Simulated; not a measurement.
# LaBi2Si2, a composed functional: a self-consistent calculation at fixed positions

Program: an electronic-structure code (development build), plane waves with its own PAW datasets. The cell is a known structure type with other elements put in, at an estimated volume, with no exact symmetry. It was generated, and needn't be a real material.

## Input

Lengths are in Å, energies in eV and positions fractional. Keys for the starting density, mixing and convergence are left out.

```yaml
crystal:
  lattice:
    - [-0.13237708, 4.77287335, 0.01406953]
    - [4.83331559, -0.13237708, 0.02293691]
    - [2.324022, 2.30402512, -5.77527395]
  atoms:
    - { symbol: La, position: [0.993449, 0.01339, 0.995271] }
    - { symbol: Bi, position: [0.782838, 0.190566, 0.531072] }
    - { symbol: Bi, position: [0.240336, 0.745845, 0.502328] }
    - { symbol: Si, position: [0.406788, 0.38555, 0.184942] }
    - { symbol: Si, position: [0.636316, 0.627552, 0.734393] }
kpoints:
  mp_grid: { grid: [4, 4, 3], shift: [0.5, 0.5, 0.0] }
magnetization:
  spin_polarized: false
scf:
  occupations: { method: fermi_dirac }
  lower_state_search: "off"
hamiltonian:
  pseudopotentials: { kind: paw }
  xc: { exchange: r2scan, correlation: pbe }
basis:
  ecutwfc: 500
```

## Result

- Free energy: -32359.2811 eV per cell, -6471.8562 eV per atom (its zero depends on the PAW datasets)
- Energy extrapolated to zero smearing: -32359.2243 eV per cell
- Valence electrons: 49
- k-points at the start of the run: 24
- Spin: not polarised

Electrons near each atom are the smooth valence density's integral over a sphere (radii in Å: La 1.40, Bi 1.40, Si 1.40). The spheres may overlap, only waves up to 11 Å⁻¹ are summed, and the values aren't ionic charges.

| Atom | Electrons |
|---|---|
| La 1 | 8.10 |
| Bi 2 | 12.97 |
| Bi 3 | 12.92 |
| Si 4 | 3.09 |
| Si 5 | 3.37 |

Long-wave Fourier components of the smooth valence density, as its integral over the cell times exp(-iG·r), in electrons:

| h k l | d, Å | Re | Im |
|---|---|---|---|
| 0 0 1 | 5.793 | -15.5 | 3.02 |
| 0 1 0 | 4.471 | 6.83 | 0.24 |
| 0 1 1 | 4.441 | 1.10 | -1.26 |
| 1 0 0 | 4.418 | 5.93 | 0.51 |
| 1 0 1 | 4.399 | -1.77 | 0.94 |
| 1 -1 0 | 3.490 | -8.79 | 5.06 |
| 1 1 1 | 3.302 | -10.2 | -0.25 |
| 0 1 -1 | 3.030 | 1.18 | -2.12 |
| 1 0 -1 | 3.010 | 4.33 | -0.50 |
| 0 1 2 | 3.002 | 4.65 | 0.38 |
| 1 -1 1 | 2.993 | 17.6 | -4.65 |
| 1 0 2 | 2.992 | 9.49 | -0.56 |
| 1 -1 -1 | 2.986 | 19.4 | -2.37 |
| 0 0 2 | 2.897 | 16.7 | -3.85 |

This state isn't known to be the ground state.
